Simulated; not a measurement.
# B3C2Y2P, r2SCAN: a self-consistent calculation at fixed positions

Program: an electronic-structure code (development build), plane waves with its own PAW datasets. The cell is a crystal's, with a point defect. It was generated, and needn't be a real material.

## Input

Lengths are in Å, energies in eV and positions fractional. Keys for the starting density, mixing and convergence are left out.

```yaml
crystal:
  lattice:
    - [3.692632, -0.006519, -0.020722]
    - [1.859492, -7.479266, 0.028666]
    - [0.022098, 0.020589, -3.929778]
  atoms:
    - { symbol: B, position: [0.008151, 0.996146, 0.99964] }
    - { symbol: C, position: [0.106975, 0.79587, 0.998507] }
    - { symbol: C, position: [0.885716, 0.210139, 0.997321] }
    - { symbol: B, position: [0.226312, 0.564378, 0.989322] }
    - { symbol: B, position: [0.76187, 0.4323, 0.002116] }
    - { symbol: "Y", position: [0.376415, 0.265779, 0.500327] }
    - { symbol: "Y", position: [0.62597, 0.720167, 0.497272] }
    - { symbol: P, position: [0.954481, 0.996879, 0.390654] }
kpoints:
  mp_grid: { grid: [5, 3, 5], shift: [0.0, 0.0, 0.0] }
magnetization:
  spin_polarized: false
scf:
  occupations: { method: tetrahedron }
  lower_state_search: "off"
hamiltonian:
  pseudopotentials: { kind: paw }
  xc: r2scan
basis:
  ecutwfc: 500
```

## Result

- Free energy: -9449.5601 eV per cell, -1181.1950 eV per atom (its zero depends on the PAW datasets)
- Valence electrons: 44
- k-points at the start of the run: 38
- Spin: not polarised

Electrons near each atom are the smooth valence density's integral over a sphere (radii in Å: B 1.15, C 1.06, Y 1.40, P 1.39). The spheres may overlap, only waves up to 11 Å⁻¹ are summed, and the values aren't ionic charges.

| Atom | Electrons |
|---|---|
| B 1 | 4.05 |
| C 2 | 3.97 |
| C 3 | 3.91 |
| B 4 | 2.71 |
| B 5 | 2.79 |
| Y 6 | 8.89 |
| Y 7 | 8.86 |
| P 8 | 5.58 |

Long-wave Fourier components of the smooth valence density, as its integral over the cell times exp(-iG·r), in electrons:

| h k l | d, Å | Re | Im |
|---|---|---|---|
| 0 1 0 | 7.476 | 1.33 | -0.07 |
| 0 0 1 | 3.929 | -4.27 | -1.69 |
| 0 2 0 | 3.738 | -10.4 | -0.68 |
| 1 1 0 | 3.588 | 2.25 | 0.53 |
| 1 0 0 | 3.582 | -0.10 | 0.80 |
| 0 1 -1 | 3.493 | -0.20 | 1.63 |
| 0 1 1 | 3.463 | 0.04 | -1.58 |
| 1 2 0 | 2.972 | 8.85 | 1.24 |
| 1 -1 0 | 2.962 | 8.05 | -0.16 |
| 0 2 -1 | 2.723 | 6.71 | 1.98 |
| 0 2 1 | 2.694 | 6.74 | 0.01 |
| 1 0 1 | 2.665 | 10.3 | -1.05 |
| 1 1 1 | 2.661 | 9.65 | -0.87 |
| 1 1 -1 | 2.639 | 9.33 | 0.60 |

This state isn't known to be the ground state.
